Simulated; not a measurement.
# BeHf, PBE: a self-consistent calculation at fixed positions

Program: an electronic-structure code (development build), plane waves with its own PAW datasets. The cell is a known structure type with other elements put in, then strained and with its atoms displaced. It was generated, and needn't be a real material.

## Input

Lengths are in Å, energies in eV and positions fractional. Keys for the starting density, mixing and convergence are left out.

```yaml
crystal:
  lattice:
    - [0.015434, 2.452637, 2.458853]
    - [2.552695, -0.071026, 2.545313]
    - [2.510809, 2.497211, -0.029141]
  atoms:
    - { symbol: Be, position: [0.014748, 0.905174, 0.006537] }
    - { symbol: Hf, position: [0.476922, 0.581721, 0.470976] }
kpoints:
  mp_grid: { grid: [6, 6, 6], shift: [0.0, 0.5, 0.0] }
magnetization:
  spin_polarized: false
scf:
  occupations: { method: gaussian, width: 0.1543 }
  lower_state_search: "off"
hamiltonian:
  pseudopotentials: { kind: paw }
  xc: pbe
basis:
  ecutwfc: 420
```

## Result

- Free energy: -15812.2710 eV per cell, -7906.1355 eV per atom (its zero depends on the PAW datasets)
- Energy extrapolated to zero smearing: -15812.2596 eV per cell
- Valence electrons: 28
- k-points at the start of the run: 108
- Spin: not polarised

Electrons near each atom are the smooth valence density's integral over a sphere (radii in Å: Be 1.31, Hf 1.40). The spheres may overlap, only waves up to 11 Å⁻¹ are summed, and the values aren't ionic charges.

| Atom | Electrons |
|---|---|
| Be 1 | 2.48 |
| Hf 2 | 24.09 |

Long-wave Fourier components of the smooth valence density, as its integral over the cell times exp(-iG·r), in electrons:

| h k l | d, Å | Re | Im |
|---|---|---|---|
| 0 1 0 | 2.983 | -14.6 | 8.92 |
| 0 0 1 | 2.918 | -16.2 | -3.13 |
| 1 1 1 | 2.873 | -16.1 | 3.40 |
| 1 0 0 | 2.849 | -16.0 | -2.48 |
| 0 1 1 | 2.523 | 14.7 | -4.69 |
| 1 1 0 | 2.514 | 14.4 | -5.21 |
| 1 0 1 | 2.508 | 14.7 | 4.78 |
| 0 1 -1 | 1.818 | 8.25 | -6.94 |
| 1 2 1 | 1.801 | 8.12 | -6.89 |
| 1 -1 0 | 1.788 | 8.31 | 6.47 |
| 1 1 2 | 1.770 | 10.4 | -0.06 |
| 1 0 -1 | 1.762 | 10.2 | -0.38 |
| 2 1 1 | 1.736 | 10.1 | -0.43 |
| 1 2 0 | 1.547 | -5.37 | 6.38 |

This state isn't known to be the ground state.
